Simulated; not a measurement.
# I4Te4, PBE0: a self-consistent calculation at fixed positions

Program: an electronic-structure code (development build), plane waves with its own PAW datasets. The cell is strained, with displaced atoms. It was generated, and needn't be a real material.

## Input

Lengths are in Å, energies in eV and positions fractional. Keys for the starting density, mixing and convergence are left out.

```yaml
crystal:
  lattice:
    - [-0.044941, 3.974721, -0.035134]
    - [7.639912, -2.070016, -0.046176]
    - [-0.23075, 2.069808, -9.163048]
  atoms:
    - { symbol: I, position: [0.563146, 0.059528, 0.801062] }
    - { symbol: I, position: [0.343244, 0.874306, 0.149617] }
    - { symbol: Te, position: [0.928912, 0.71894, 0.812639] }
    - { symbol: Te, position: [0.009244, 0.301757, 0.177786] }
    - { symbol: I, position: [0.069157, 0.805527, 0.596969] }
    - { symbol: I, position: [0.816956, 0.264337, 0.451483] }
    - { symbol: Te, position: [0.297917, 0.438872, 0.847587] }
    - { symbol: Te, position: [0.729, 0.541528, 0.165971] }
kpoints:
  mp_grid: { grid: [3, 2, 1], shift: [0, 0, 0] }
magnetization:
  spin_polarized: false
scf:
  occupations: { method: fermi_dirac }
hamiltonian:
  pseudopotentials: { kind: paw }
  xc: pbe0
basis:
  ecutwfc: 420
```

## Result

The hybrid ran on the mesh above. Its free energy and density were then corrected to a 5×3×2 mesh, by adding the change that a PBE run showed between the two meshes.

- Free energy: -57994.0567 eV per cell, -7249.2571 eV per atom (its zero depends on the PAW datasets)
- Valence electrons: 132
- k-points at the start of the run: 4
- Spin: not polarised

Electrons near each atom are the smooth valence density's integral over a sphere (radii in Å: I 1.40, Te 1.40). The spheres may overlap, only waves up to 11 Å⁻¹ are summed, and the values aren't ionic charges.

| Atom | Electrons |
|---|---|
| I 1 | 15.14 |
| I 2 | 15.07 |
| Te 3 | 14.58 |
| Te 4 | 14.26 |
| I 5 | 15.63 |
| I 6 | 15.16 |
| Te 7 | 14.01 |
| Te 8 | 14.16 |

Long-wave Fourier components of the smooth valence density, as its integral over the cell times exp(-iG·r), in electrons:

| h k l | d, Å | Re | Im |
|---|---|---|---|
| 0 0 1 | 9.146 | 14.5 | 6.24 |
| 0 1 0 | 7.615 | -5.51 | 3.20 |
| 0 1 -1 | 5.893 | 6.02 | -4.88 |
| 0 1 1 | 5.812 | -24.2 | 15.7 |
| 0 0 2 | 4.573 | -25.5 | -9.51 |
| 0 1 -2 | 3.945 | -17.7 | -1.36 |
| 0 1 2 | 3.896 | 20.3 | -11.3 |
| 0 2 0 | 3.808 | -13.4 | 18.4 |
| 1 -1 1 | 3.798 | 16.2 | 13.3 |
| 1 -1 0 | 3.766 | -24.8 | -11.7 |
| 1 0 1 | 3.754 | -7.91 | -12.2 |
| 1 0 0 | 3.733 | 14.1 | 4.99 |
| 0 2 -1 | 3.533 | 10.1 | -4.09 |
| 0 2 1 | 3.498 | 33.9 | 2.51 |

This state isn't known to be the ground state.
